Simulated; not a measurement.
# Hg2P4O8, r2SCAN: a self-consistent calculation at fixed positions

Program: an electronic-structure code (development build), plane waves with its own PAW datasets. The cell is a known structure type with other elements put in, at an estimated volume. It was generated, and needn't be a real material.

## Input

Lengths are in Å, energies in eV and positions fractional. Keys for the starting density, mixing and convergence are left out.

```yaml
crystal:
  lattice:
    - [0.0, 4.454127, 4.454127]
    - [4.454127, 0.0, 4.454127]
    - [4.454127, 4.454127, 0.0]
  atoms:
    - { symbol: Hg, position: [0.375, 0.375, 0.375] }
    - { symbol: Hg, position: [0.625, 0.625, 0.625] }
    - { symbol: P, position: [0.0, 0.0, 0.0] }
    - { symbol: P, position: [0.5, 0.0, 0.0] }
    - { symbol: P, position: [0.0, 0.0, 0.5] }
    - { symbol: P, position: [0.0, 0.5, 0.0] }
    - { symbol: O, position: [0.22968, 0.22968, 0.22968] }
    - { symbol: O, position: [0.18904, 0.77032, 0.77032] }
    - { symbol: O, position: [0.22968, 0.22968, 0.81096] }
    - { symbol: O, position: [0.77032, 0.18904, 0.77032] }
    - { symbol: O, position: [0.81096, 0.22968, 0.22968] }
    - { symbol: O, position: [0.77032, 0.77032, 0.77032] }
    - { symbol: O, position: [0.22968, 0.81096, 0.22968] }
    - { symbol: O, position: [0.77032, 0.77032, 0.18904] }
kpoints:
  mp_grid: { grid: [4, 4, 4], shift: [0.0, 0.0, 0.0] }
magnetization:
  spin_polarized: false
scf:
  occupations: { method: fermi_dirac }
  lower_state_search: "off"
hamiltonian:
  pseudopotentials: { kind: paw }
  xc: r2scan
basis:
  ecutwfc: 500
```

## Result

- Free energy: -35224.1626 eV per cell, -2516.0116 eV per atom (its zero depends on the PAW datasets)
- Energy extrapolated to zero smearing: -35224.0706 eV per cell
- Valence electrons: 108
- k-points at the start of the run: 8
- Spin: not polarised

Electrons near each atom are the smooth valence density's integral over a sphere (radii in Å: Hg 1.40, P 1.39, O 0.95). The spheres may overlap, only waves up to 11 Å⁻¹ are summed, and the values aren't ionic charges.

| Atom | Electrons |
|---|---|
| Hg 1 | 18.52 |
| Hg 2 | 18.52 |
| P 3 | 4.59 |
| P 4 | 4.59 |
| P 5 | 4.59 |
| P 6 | 4.59 |
| O 7 | 5.65 |
| O 8 | 5.65 |
| O 9 | 5.65 |
| O 10 | 5.65 |
| O 11 | 5.65 |
| O 12 | 5.65 |
| O 13 | 5.65 |
| O 14 | 5.65 |

Long-wave Fourier components of the smooth valence density, as its integral over the cell times exp(-iG·r), in electrons:

| h k l | d, Å | Re | Im |
|---|---|---|---|
| 0 0 1 | 5.143 | -8.80 | 0.00 |
| 0 1 0 | 5.143 | -8.80 | 0.00 |
| 1 0 0 | 5.143 | -8.80 | 0.00 |
| 1 1 1 | 5.143 | 8.80 | 0.00 |
| 1 1 2 | 3.150 | -28.3 | 0.00 |
| 1 -1 0 | 3.150 | 28.3 | 0.00 |
| 0 1 -1 | 3.150 | 28.3 | 0.00 |
| 1 0 -1 | 3.150 | 28.3 | 0.00 |
| 1 2 1 | 3.150 | -28.3 | 0.00 |
| 2 1 1 | 3.150 | -28.3 | 0.00 |
| 0 2 1 | 2.686 | 16.2 | 0.00 |
| 1 2 2 | 2.686 | 16.2 | 0.00 |
| 1 -1 1 | 2.686 | -16.2 | 0.00 |
| 1 -1 -1 | 2.686 | -16.2 | 0.00 |

This state isn't known to be the ground state.
